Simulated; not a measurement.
# GdGaPt, r2SCAN +U with spin-orbit coupling: a self-consistent calculation at fixed positions

Program: an electronic-structure code (development build), plane waves with its own PAW datasets. The cell is a known structure type with other elements put in, then strained and with its atoms displaced. It was generated, and needn't be a real material.

## Input

Lengths are in Å, energies in eV and positions fractional. Keys for the starting density, mixing and convergence are left out.

```yaml
crystal:
  lattice:
    - [0.000438, 3.177378, 3.176564]
    - [3.192215, 0.013199, 3.163802]
    - [3.18187, 3.154271, 0.023545]
  atoms:
    - { symbol: Gd, position: [0.540511, 0.465592, 0.52563] }
    - { symbol: Ga, position: [0.030792, 0.96481, 0.98217] }
    - { symbol: Pt, position: [0.261897, 0.191499, 0.262019] }
kpoints:
  mp_grid: { grid: [5, 5, 5], shift: [0.0, 0.5, 0.5] }
magnetization:
  noncollinear: true
  spin_orbit: true
scf:
  occupations: { method: fermi_dirac }
hamiltonian:
  pseudopotentials: { kind: paw_fr }
  xc: r2scan
  hubbard:
    projectors: all-electron-ortho-atomic
    sites: [{ species: Pt, l: d, u: 3.39, j: 0.44 }]
basis:
  ecutwfc: 500
```

## Result

- Free energy: -25620.2838 eV per cell, -8540.0946 eV per atom (its zero depends on the PAW datasets)
- Energy extrapolated to zero smearing: -25620.2043 eV per cell
- Valence electrons: 49
- k-points at the start of the run: 63
- Spin: spinor wavefunctions, with every site's spin moment under 0.01 μB

Electrons near each atom are the smooth valence density's integral over a sphere (radii in Å: Gd 1.40, Ga 1.40, Pt 1.40). The spheres may overlap, only waves up to 11 Å⁻¹ are summed, and the values aren't ionic charges.

| Atom | Electrons |
|---|---|
| Gd 1 | 16.06 |
| Ga 2 | 12.05 |
| Pt 3 | 17.34 |

Eigenvalues of the Hubbard occupation matrices (spin and orbital together):

- Pt 3 5d: 0.89 0.89 0.89 0.89 0.90 0.90 0.93 0.93 0.93 0.93

Long-wave Fourier components of the smooth valence density, as its integral over the cell times exp(-iG·r), in electrons:

| h k l | d, Å | Re | Im |
|---|---|---|---|
| 1 1 1 | 3.673 | -4.87 | 16.4 |
| 1 0 0 | 3.672 | -2.94 | -11.7 |
| 0 1 0 | 3.652 | 2.48 | -12.4 |
| 0 0 1 | 3.636 | -3.04 | -9.66 |
| 0 1 1 | 3.187 | 8.81 | 0.36 |
| 1 0 1 | 3.159 | 8.00 | -3.46 |
| 1 1 0 | 3.158 | 9.32 | -3.46 |
| 1 2 1 | 2.247 | 21.3 | 7.03 |
| 1 -1 0 | 2.247 | 20.8 | -9.87 |
| 2 1 1 | 2.247 | 22.2 | -2.74 |
| 1 1 2 | 2.240 | 22.1 | 0.21 |
| 1 0 -1 | 2.239 | 22.6 | -2.99 |
| 0 1 -1 | 2.221 | 21.4 | 6.89 |
| 1 2 2 | 1.921 | 2.70 | -1.15 |

A later search on this cell and these settings reached a state 2614 meV per atom lower, so the state above isn't the ground state.
